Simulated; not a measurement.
# Yb2Ge4Pd4, PBE +U: a self-consistent calculation at fixed positions

Program: an electronic-structure code (development build), plane waves with its own PAW datasets. The cell matches entry 1540945 of the Crystallography Open Database, at 1.010 times its volume per atom.

## Input

Lengths are in Å, energies in eV and positions fractional. Keys for the starting density, mixing and convergence are left out.

```yaml
crystal:
  lattice:
    - [-2.14890903, 2.14890903, 5.01651203]
    - [4.29781806, -4.29781806, 10.03302406]
    - [2.14890903, 2.14890903, -5.01651203]
  atoms:
    - { symbol: Yb, position: [0.0, 0.0, 0.0] }
    - { symbol: Yb, position: [0.0, 0.5, 0.0] }
    - { symbol: Ge, position: [0.375, 0.1875, 0.0] }
    - { symbol: Ge, position: [0.375, 0.6875, 0.0] }
    - { symbol: Ge, position: [0.625, 0.3125, 0.0] }
    - { symbol: Ge, position: [0.625, 0.8125, 0.0] }
    - { symbol: Pd, position: [0.75, 0.125, 0.5] }
    - { symbol: Pd, position: [0.75, 0.625, 0.5] }
    - { symbol: Pd, position: [0.25, 0.375, 0.5] }
    - { symbol: Pd, position: [0.25, 0.875, 0.5] }
kpoints:
  mp_grid: { grid: [5, 3, 6], shift: [0.5, 0.0, 0.5] }
magnetization:
  spin_polarized: true
scf:
  occupations: { method: gaussian, width: 0.1977 }
hamiltonian:
  pseudopotentials: { kind: paw }
  xc: pbe
  hubbard:
    projectors: atomic
    sites:
      - { species: Pd, l: d, u_eff: 0.57 }
      - { species: Yb, l: f, u_eff: 3.59 }
basis:
  ecutwfc: 420
```

## Result

- Free energy: -72667.4855 eV per cell, -7266.7486 eV per atom (its zero depends on the PAW datasets)
- Energy extrapolated to zero smearing: -72667.4291 eV per cell
- Valence electrons: 176
- k-points at the start of the run: 45
- Spin: collinear, with every site's spin moment under 0.01 μB

Electrons near each atom are the smooth valence density's integral over a sphere (radii in Å: Yb 1.40, Ge 1.40, Pd 1.40). The spheres may overlap, only waves up to 11 Å⁻¹ are summed, and the values aren't ionic charges.

| Atom | Electrons |
|---|---|
| Yb 1 | 22.03 |
| Yb 2 | 22.03 |
| Ge 3 | 13.23 |
| Ge 4 | 13.23 |
| Ge 5 | 13.23 |
| Ge 6 | 13.23 |
| Pd 7 | 17.54 |
| Pd 8 | 17.54 |
| Pd 9 | 17.54 |
| Pd 10 | 17.54 |

Long-wave Fourier components of the smooth valence density, as its integral over the cell times exp(-iG·r), in electrons:

| h k l | d, Å | Re | Im |
|---|---|---|---|
| 1 2 -1 | 5.016 | -20.1 | 0.00 |
| 0 2 0 | 3.951 | 6.46 | 0.00 |
| 0 2 -1 | 3.951 | 6.46 | 0.00 |
| 1 0 0 | 3.951 | 6.46 | 0.00 |
| 1 0 -1 | 3.951 | 6.47 | 0.00 |
| 0 0 1 | 3.039 | 25.0 | 0.00 |
| 1 -2 0 | 3.039 | 25.0 | 0.00 |
| 1 4 -2 | 2.639 | 55.6 | 0.00 |
| 1 4 -1 | 2.639 | 55.6 | 0.00 |
| 2 2 -2 | 2.639 | 55.6 | 0.00 |
| 2 2 -1 | 2.639 | 55.6 | 0.00 |
| 0 4 -1 | 2.599 | 71.1 | 0.00 |
| 1 2 0 | 2.599 | 71.1 | 0.00 |
| 1 2 -2 | 2.599 | 71.1 | 0.00 |

This state isn't known to be the ground state.
